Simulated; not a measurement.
# Lu, r2SCAN: a self-consistent calculation at fixed positions

Program: an electronic-structure code (development build), plane waves with its own PAW datasets. The cell is a known structure type with other elements put in, at an estimated volume. It was generated, and needn't be a real material.

## Input

Lengths are in Å, energies in eV and positions fractional. Keys for the starting density, mixing and convergence are left out.

```yaml
crystal:
  lattice:
    - [-2.076272, 2.076272, 2.076272]
    - [2.076272, -2.076272, 2.076272]
    - [2.076272, 2.076272, -2.076272]
  atoms:
    - { symbol: Lu, position: [0.0, 0.0, 0.0] }
kpoints:
  mp_grid: { grid: [6, 6, 6], shift: [0.5, 0.5, 0.5] }
magnetization:
  spin_polarized: false
scf:
  occupations: { method: fermi_dirac }
  lower_state_search: "off"
hamiltonian:
  pseudopotentials: { kind: paw }
  xc: r2scan
basis:
  ecutwfc: 500
```

## Result

- Free energy: -14743.4817 eV per cell, -14743.4817 eV per atom (its zero depends on the PAW datasets)
- Energy extrapolated to zero smearing: -14743.4523 eV per cell
- Valence electrons: 25
- k-points at the start of the run: 14
- Spin: not polarised

Electrons near each atom are the smooth valence density's integral over a sphere (radii in Å: Lu 1.40). The spheres may overlap, only waves up to 11 Å⁻¹ are summed, and the values aren't ionic charges.

| Atom | Electrons |
|---|---|
| Lu 1 | 22.62 |

Long-wave Fourier components of the smooth valence density, as its integral over the cell times exp(-iG·r), in electrons:

| h k l | d, Å | Re | Im |
|---|---|---|---|
| 0 0 1 | 2.936 | 16.8 | 0.00 |
| 0 1 0 | 2.936 | 16.8 | 0.00 |
| 0 1 -1 | 2.936 | 16.8 | 0.00 |
| 1 0 0 | 2.936 | 16.8 | 0.00 |
| 1 0 -1 | 2.936 | 16.8 | 0.00 |
| 1 -1 0 | 2.936 | 16.8 | 0.00 |
| 1 1 -1 | 2.076 | 13.2 | 0.00 |
| 1 -1 1 | 2.076 | 13.2 | 0.00 |
| 1 -1 -1 | 2.076 | 13.2 | 0.00 |
| 0 1 1 | 1.695 | 10.4 | 0.00 |
| 0 1 -2 | 1.695 | 10.4 | 0.00 |
| 0 2 -1 | 1.695 | 10.4 | 0.00 |
| 1 0 1 | 1.695 | 10.4 | 0.00 |
| 1 0 -2 | 1.695 | 10.4 | 0.00 |

This state isn't known to be the ground state.
